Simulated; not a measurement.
# K2Au2S2, a composed functional: a self-consistent calculation at fixed positions

Program: an electronic-structure code (development build), plane waves with its own PAW datasets. The cell is strained, with displaced atoms. It was generated, and needn't be a real material. It carries a charge of -1 e.

## Input

Lengths are in Å, energies in eV and positions fractional. Keys for the starting density, mixing and convergence are left out.

```yaml
crystal:
  lattice:
    - [3.171035, 3.823487, 0.042892]
    - [3.306341, -3.932145, 0.078698]
    - [-0.125757, 0.029739, -6.449667]
  atoms:
    - { symbol: K, position: [0.363121, 0.612522, 0.758776] }
    - { symbol: K, position: [0.629125, 0.387434, 0.241397] }
    - { symbol: Au, position: [0.99273, 0.983056, 0.004725] }
    - { symbol: Au, position: [0.997962, 0.00218, 0.506056] }
    - { symbol: S, position: [0.786756, 0.207944, 0.7487] }
    - { symbol: S, position: [0.201098, 0.790375, 0.237869] }
kpoints:
  mp_grid: { grid: [2, 2, 2], shift: [0, 0, 0] }
magnetization:
  spin_polarized: false
scf:
  occupations: { method: fermi_dirac }
hamiltonian:
  pseudopotentials: { kind: paw }
  xc:
    exchange: pbe
    correlation: pbe
    exx: [{ coeff: 0.249, omega: 0.643 }, { coeff: 0.057 }]
total_charge: -1
basis:
  ecutwfc: 420
```

## Result

The hybrid ran on the mesh above. Its free energy and density were then corrected to a 4×4×3 mesh, by adding the change that a PBE run showed between the two meshes.

- Free energy: -31180.2939 eV per cell, -5196.7157 eV per atom (its zero depends on the PAW datasets)
- Valence electrons: 69
- k-points at the start of the run: 8
- Spin: not polarised

Electrons near each atom are the smooth valence density's integral over a sphere (radii in Å: K 1.40, Au 1.40, S 1.32). The spheres may overlap, only waves up to 11 Å⁻¹ are summed, and the values aren't ionic charges.

| Atom | Electrons |
|---|---|
| K 1 | 7.88 |
| K 2 | 7.88 |
| Au 3 | 18.14 |
| Au 4 | 18.08 |
| S 5 | 5.57 |
| S 6 | 5.65 |

Long-wave Fourier components of the smooth valence density, as the integral over the cell of the density times exp(-iG·r), in electrons:

| h k l | d, Å | Re | Im |
|---|---|---|---|
| 0 0 1 | 6.446 | 1.18 | 0.17 |
| 0 1 0 | 5.053 | 23.4 | 1.49 |
| 1 0 0 | 4.887 | 24.5 | 0.79 |
| 0 1 -1 | 4.046 | 0.06 | 1.91 |
| 1 0 -1 | 3.939 | -2.26 | 0.08 |
| 0 1 1 | 3.911 | -1.18 | 2.18 |
| 1 -1 0 | 3.876 | 21.9 | -0.70 |
| 1 0 1 | 3.851 | 1.52 | 0.22 |
| 1 -1 1 | 3.334 | -14.1 | -1.51 |
| 1 -1 -1 | 3.310 | 13.6 | -0.97 |
| 1 1 0 | 3.236 | 41.0 | 2.38 |
| 0 0 2 | 3.223 | 8.10 | -2.20 |
| 1 1 -1 | 2.937 | 1.73 | 1.69 |
| 1 1 1 | 2.849 | -0.56 | 1.78 |

This state isn't known to be the ground state.
